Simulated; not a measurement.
# Co2Cl4, LDA: a self-consistent calculation at fixed positions

Program: an electronic-structure code (development build), plane waves with its own PAW datasets. The cell matches entry 9014719 of the Crystallography Open Database, at 1.025 times its volume per atom.

## Input

Lengths are in Å, energies in eV and positions fractional. Keys for the starting density, mixing and convergence are left out.

```yaml
crystal:
  lattice:
    - [1.79103732, -1.03406318, 11.66736049]
    - [-1.79103732, 1.0340531, 5.83368024]
    - [1.79103732, 3.10216938, 0.0]
  symmetry: { detect: false, time_reversal: true }
  atoms:
    - { symbol: Co, position: [0.0, 0.0, 0.0], spin: 3.0 }
    - { symbol: Co, position: [0.5, 0.0, 0.5], spin: 3.0 }
    - { symbol: Cl, position: [0.08913, 0.58914, 0.5] }
    - { symbol: Cl, position: [0.58913, 0.58914, 0.0] }
    - { symbol: Cl, position: [0.41087, 0.41086, 0.0] }
    - { symbol: Cl, position: [0.91087, 0.41086, 0.5] }
kpoints:
  mp_grid: { grid: [3, 6, 5], shift: [0.0, 0.0, 0.0] }
magnetization:
  spin_polarized: true
scf:
  occupations: { method: gaussian, width: 0.2148 }
  lower_state_search: standard
hamiltonian:
  pseudopotentials: { kind: paw }
  xc: lda
total_charge: 1
basis:
  ecutwfc: 420
```

## Result

- Free energy: -14308.4913 eV per cell, -2384.7486 eV per atom (its zero depends on the PAW datasets)
- Energy extrapolated to zero smearing: -14308.3408 eV per cell
- Valence electrons: 61
- k-points at the start of the run: 46
- Spin: collinear
- Total spin moment of the cell: about 0.0 μB

Electrons near each atom are the smooth valence density's integral over a sphere (radii in Å: Co 1.39, Cl 1.28). The spheres may overlap, only waves up to 11 Å⁻¹ are summed, and the values aren't ionic charges. The spin moments are the program's own, from other spheres that don't overlap.

| Atom | Electrons | Spin moment, μB |
|---|---|---|
| Co 1 | 16.00 | 2.52 |
| Co 2 | 16.00 | -2.52 |
| Cl 3 | 6.07 | 0.06 |
| Cl 4 | 6.07 | -0.06 |
| Cl 5 | 6.07 | -0.06 |
| Cl 6 | 6.07 | 0.06 |

Long-wave Fourier components of the smooth valence density, as its integral over the cell times exp(-iG·r), in electrons:

| h k l | d, Å | Re | Im |
|---|---|---|---|
| 2 1 0 | 5.834 | 33.1 | 0.00 |
| 1 0 -1 | 3.055 | 13.1 | 0.00 |
| 1 0 1 | 3.055 | 13.1 | 0.00 |
| 0 1 0 | 3.055 | 13.1 | 0.00 |
| 1 1 1 | 2.924 | 30.1 | 0.00 |
| 2 0 0 | 2.924 | 30.1 | 0.00 |
| 1 1 -1 | 2.924 | 30.1 | 0.00 |
| 4 2 0 | 2.917 | 11.8 | 0.00 |
| 3 1 -1 | 2.531 | 16.1 | 0.00 |
| 3 1 1 | 2.531 | 16.1 | 0.00 |
| 2 2 0 | 2.531 | 16.0 | 0.00 |
| 4 1 0 | 2.322 | 29.4 | 0.00 |
| 3 2 -1 | 2.322 | 29.4 | 0.00 |
| 3 2 1 | 2.322 | 29.4 | 0.00 |

This state isn't known to be the ground state.
